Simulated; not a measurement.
# F2Al2Ge2, a composed functional: a self-consistent calculation at fixed positions

Program: an electronic-structure code (development build), plane waves with its own PAW datasets. The cell is a known structure type with other elements put in, then strained and with its atoms displaced. It was generated, and needn't be a real material.

## Input

Lengths are in Å, energies in eV and positions fractional. Keys for the starting density, mixing and convergence are left out.

```yaml
crystal:
  lattice:
    - [-0.010799, 3.772814, -0.000228]
    - [3.731976, -0.010799, -0.001918]
    - [1.86389, 1.8814, -6.44817]
  atoms:
    - { symbol: F, position: [0.688043, 0.705745, 0.787699] }
    - { symbol: F, position: [0.393241, 0.893133, 0.308072] }
    - { symbol: Al, position: [0.18353, 0.227716, 0.648302] }
    - { symbol: Al, position: [0.903442, 0.41689, 0.178778] }
    - { symbol: Ge, position: [0.086393, 0.001817, 0.974381] }
    - { symbol: Ge, position: [0.729737, 0.273219, 0.475947] }
kpoints:
  mp_grid: { grid: [5, 5, 3], shift: [0.0, 0.0, 0.5] }
magnetization:
  spin_polarized: false
scf:
  occupations: { method: gaussian, width: 0.0159 }
  lower_state_search: "off"
hamiltonian:
  pseudopotentials: { kind: paw }
  xc: { exchange: r2scan, correlation: pbe }
basis:
  ecutwfc: 500
```

## Result

- Free energy: -11297.1937 eV per cell, -1882.8656 eV per atom (its zero depends on the PAW datasets)
- Energy extrapolated to zero smearing: -11297.1933 eV per cell
- Valence electrons: 48
- k-points at the start of the run: 38
- Spin: not polarised

Electrons near each atom are the smooth valence density's integral over a sphere (radii in Å: F 0.96, Al 1.40, Ge 1.40). The spheres may overlap, only waves up to 11 Å⁻¹ are summed, and the values aren't ionic charges.

| Atom | Electrons |
|---|---|
| F 1 | 6.67 |
| F 2 | 6.67 |
| Al 3 | 2.75 |
| Al 4 | 2.85 |
| Ge 5 | 13.26 |
| Ge 6 | 13.64 |

Long-wave Fourier components of the smooth valence density, as its integral over the cell times exp(-iG·r), in electrons:

| h k l | d, Å | Re | Im |
|---|---|---|---|
| 0 0 1 | 6.447 | -1.22 | 0.17 |
| 1 0 1 | 3.621 | 6.56 | -9.26 |
| 1 0 0 | 3.621 | 2.16 | 6.55 |
| 0 1 1 | 3.586 | 6.31 | 7.69 |
| 0 1 0 | 3.584 | 11.4 | -2.85 |
| 0 0 2 | 3.224 | 9.15 | 11.7 |
| 1 0 2 | 2.836 | 9.94 | 0.24 |
| 1 0 -1 | 2.835 | 15.6 | -14.5 |
| 0 1 2 | 2.819 | 3.48 | -11.1 |
| 0 1 -1 | 2.817 | 11.6 | 12.9 |
| 1 -1 0 | 2.661 | -0.98 | -6.48 |
| 1 1 1 | 2.646 | -2.73 | -6.49 |
| 1 -1 -1 | 2.460 | 18.4 | -13.8 |
| 1 -1 1 | 2.459 | 18.1 | 10.3 |

This state isn't known to be the ground state.
